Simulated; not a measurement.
# Ta, a composed functional: a self-consistent calculation at fixed positions

Program: an electronic-structure code (development build), plane waves with its own PAW datasets. The cell matches entry 1541266 of the Crystallography Open Database, at 0.971 times its volume per atom.

## Input

Lengths are in Å, energies in eV and positions fractional. Keys for the starting density, mixing and convergence are left out.

```yaml
crystal:
  lattice:
    - [-1.63503605, 1.63503605, 1.63503605]
    - [1.63503605, -1.63503605, 1.63503605]
    - [1.63503605, 1.63503605, -1.63503605]
  atoms:
    - { symbol: Ta, position: [0.0, 0.0, 0.0] }
kpoints:
  mp_grid: { grid: [8, 8, 8], shift: [0.5, 0.5, 0.5] }
magnetization:
  spin_polarized: false
scf:
  occupations: { method: fermi_dirac, width: 0.0183 }
  lower_state_search: "off"
hamiltonian:
  pseudopotentials: { kind: paw }
  xc: { exchange: r2scan, correlation: pbe }
basis:
  ecutwfc: 500
```

## Result

- Free energy: -9942.1168 eV per cell, -9942.1168 eV per atom (its zero depends on the PAW datasets)
- Energy extrapolated to zero smearing: -9942.1159 eV per cell
- Valence electrons: 13
- k-points at the start of the run: 26
- Spin: not polarised

Electrons near each atom are the smooth valence density's integral over a sphere (radii in Å: Ta 1.40). The spheres may overlap, only waves up to 11 Å⁻¹ are summed, and the values aren't ionic charges.

| Atom | Electrons |
|---|---|
| Ta 1 | 11.38 |

Long-wave Fourier components of the smooth valence density, as its integral over the cell times exp(-iG·r), in electrons:

| h k l | d, Å | Re | Im |
|---|---|---|---|
| 0 0 1 | 2.312 | 4.48 | 0.00 |
| 0 1 0 | 2.312 | 4.48 | 0.00 |
| 0 1 -1 | 2.312 | 4.48 | 0.00 |
| 1 0 0 | 2.312 | 4.48 | 0.00 |
| 1 0 -1 | 2.312 | 4.48 | 0.00 |
| 1 -1 0 | 2.312 | 4.48 | 0.00 |
| 1 1 -1 | 1.635 | 2.15 | 0.00 |
| 1 -1 1 | 1.635 | 2.15 | 0.00 |
| 1 -1 -1 | 1.635 | 2.15 | 0.00 |
| 0 1 1 | 1.335 | 0.96 | 0.00 |
| 0 1 -2 | 1.335 | 0.96 | 0.00 |
| 0 2 -1 | 1.335 | 0.96 | 0.00 |
| 1 0 1 | 1.335 | 0.96 | 0.00 |
| 1 0 -2 | 1.335 | 0.96 | 0.00 |

This state isn't known to be the ground state.
